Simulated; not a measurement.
# Mo4Se4Te4Ge, PBE: a self-consistent calculation at fixed positions

Program: an electronic-structure code (development build), plane waves with its own PAW datasets. The cell is a slab in vacuum. It was generated, and needn't be a real material.

## Input

Lengths are in Å, energies in eV and positions fractional. Keys for the starting density, mixing and convergence are left out.

```yaml
crystal:
  lattice:
    - [7.750481, 0.0, 0.0]
    - [-3.813698, -6.629164, 0.0]
    - [0.0, 0.0, 17.533928]
  atoms:
    - { symbol: Mo, position: [0.6313, 0.963058, 0.246237] }
    - { symbol: Mo, position: [0.385812, 0.560397, 0.01913] }
    - { symbol: Mo, position: [0.031948, 0.338462, 0.239648] }
    - { symbol: Mo, position: [0.661449, 0.361062, 0.249461] }
    - { symbol: Se, position: [0.922606, 0.583583, 0.348595] }
    - { symbol: Se, position: [0.770287, 0.254793, 0.141348] }
    - { symbol: Se, position: [0.418749, 0.093729, 0.324843] }
    - { symbol: Se, position: [0.931867, 0.007564, 0.33678] }
    - { symbol: Te, position: [0.265261, 0.279577, 0.154113] }
    - { symbol: Te, position: [0.425494, 0.555482, 0.313721] }
    - { symbol: Te, position: [0.711833, 0.703891, 0.141752] }
    - { symbol: Te, position: [0.316026, 0.703384, 0.148292] }
    - { symbol: Ge, position: [0.101038, 0.878886, 0.102759] }
kpoints:
  mp_grid: { grid: [3, 3, 1], shift: [0.5, 0.0, 0.0] }
magnetization:
  spin_polarized: false
scf:
  occupations: { method: fermi_dirac }
  lower_state_search: "off"
hamiltonian:
  pseudopotentials: { kind: paw }
  xc: pbe
basis:
  ecutwfc: 420
```

## Result

- Free energy: -73909.1721 eV per cell, -5685.3209 eV per atom (its zero depends on the PAW datasets)
- Energy extrapolated to zero smearing: -73908.9486 eV per cell
- Valence electrons: 198
- k-points at the start of the run: 5
- Spin: not polarised

Electrons near each atom are the smooth valence density's integral over a sphere (radii in Å: Mo 1.40, Se 1.40, Te 1.40, Ge 1.40). The spheres may overlap, only waves up to 11 Å⁻¹ are summed, and the values aren't ionic charges.

| Atom | Electrons |
|---|---|
| Mo 1 | 12.40 |
| Mo 2 | 12.32 |
| Mo 3 | 12.50 |
| Mo 4 | 12.62 |
| Se 5 | 14.78 |
| Se 6 | 15.19 |
| Se 7 | 14.97 |
| Se 8 | 14.76 |
| Te 9 | 14.15 |
| Te 10 | 14.02 |
| Te 11 | 14.07 |
| Te 12 | 14.17 |
| Ge 13 | 12.66 |

Long-wave Fourier components of the smooth valence density, as its integral over the cell times exp(-iG·r), in electrons:

| h k l | d, Å | Re | Im |
|---|---|---|---|
| 0 0 1 | 17.534 | 33.2 | -156 |
| 0 0 2 | 8.767 | -69.4 | -25.0 |
| 1 0 0 | 6.718 | -9.17 | 2.17 |
| 1 -1 0 | 6.664 | 4.76 | 11.4 |
| 0 1 0 | 6.629 | -14.6 | -1.82 |
| 1 0 1 | 6.273 | 0.84 | -7.46 |
| 1 0 -1 | 6.273 | -18.7 | -18.3 |
| 1 -1 1 | 6.229 | 11.5 | 15.2 |
| 1 -1 -1 | 6.229 | -1.53 | 11.9 |
| 0 1 1 | 6.201 | -20.7 | 14.1 |
| 0 1 -1 | 6.201 | -1.15 | 1.95 |
| 0 0 3 | 5.845 | 7.28 | 0.56 |
| 1 0 2 | 5.332 | -3.09 | -14.9 |
| 1 0 -2 | 5.332 | 12.7 | -22.8 |

This state isn't known to be the ground state.
